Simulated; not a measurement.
# PbLi3, r2SCAN: a self-consistent calculation at fixed positions

Program: an electronic-structure code (development build), plane waves with its own PAW datasets. The cell matches entry 1523128 of the Crystallography Open Database, at 1.000 times its volume per atom.

## Input

Lengths are in Å, energies in eV and positions fractional. Keys for the starting density, mixing and convergence are left out.

```yaml
crystal:
  lattice:
    - [0.0, 3.343411, 3.343411]
    - [3.343411, 0.0, 3.343411]
    - [3.343411, 3.343411, 0.0]
  atoms:
    - { symbol: Pb, position: [0.0, 0.0, 0.0] }
    - { symbol: Li, position: [0.5, 0.5, 0.5] }
    - { symbol: Li, position: [0.25, 0.25, 0.25] }
    - { symbol: Li, position: [0.75, 0.75, 0.75] }
kpoints:
  mp_grid: { grid: [5, 5, 5], shift: [0.0, 0.0, 0.0] }
magnetization:
  spin_polarized: false
scf:
  occupations: { method: fermi_dirac }
  lower_state_search: "off"
hamiltonian:
  pseudopotentials: { kind: paw }
  xc: r2scan
basis:
  ecutwfc: 500
```

## Result

- Free energy: -12537.8658 eV per cell, -3134.4665 eV per atom (its zero depends on the PAW datasets)
- Energy extrapolated to zero smearing: -12537.8441 eV per cell
- Valence electrons: 23
- k-points at the start of the run: 10
- Spin: not polarised

Electrons near each atom are the smooth valence density's integral over a sphere (radii in Å: Pb 1.40, Li 1.40). The spheres may overlap, only waves up to 11 Å⁻¹ are summed, and the values aren't ionic charges.

| Atom | Electrons |
|---|---|
| Pb 1 | 12.14 |
| Li 2 | 2.51 |
| Li 3 | 2.69 |
| Li 4 | 2.69 |

Long-wave Fourier components of the smooth valence density, as its integral over the cell times exp(-iG·r), in electrons:

| h k l | d, Å | Re | Im |
|---|---|---|---|
| 0 1 0 | 3.861 | 7.33 | 0.00 |
| 1 0 0 | 3.861 | 7.33 | 0.00 |
| 0 0 1 | 3.861 | 7.33 | 0.00 |
| 1 1 1 | 3.861 | 7.33 | 0.00 |
| 0 1 1 | 3.343 | 6.35 | 0.00 |
| 1 0 1 | 3.343 | 6.35 | 0.00 |
| 1 1 0 | 3.343 | 6.35 | 0.00 |
| 0 1 -1 | 2.364 | 10.3 | 0.00 |
| 1 0 -1 | 2.364 | 10.3 | 0.00 |
| 1 2 1 | 2.364 | 10.3 | 0.00 |
| 1 -1 0 | 2.364 | 10.3 | 0.00 |
| 2 1 1 | 2.364 | 10.3 | 0.00 |
| 1 1 2 | 2.364 | 10.3 | 0.00 |
| 0 2 1 | 2.016 | 2.77 | 0.00 |

This state isn't known to be the ground state.
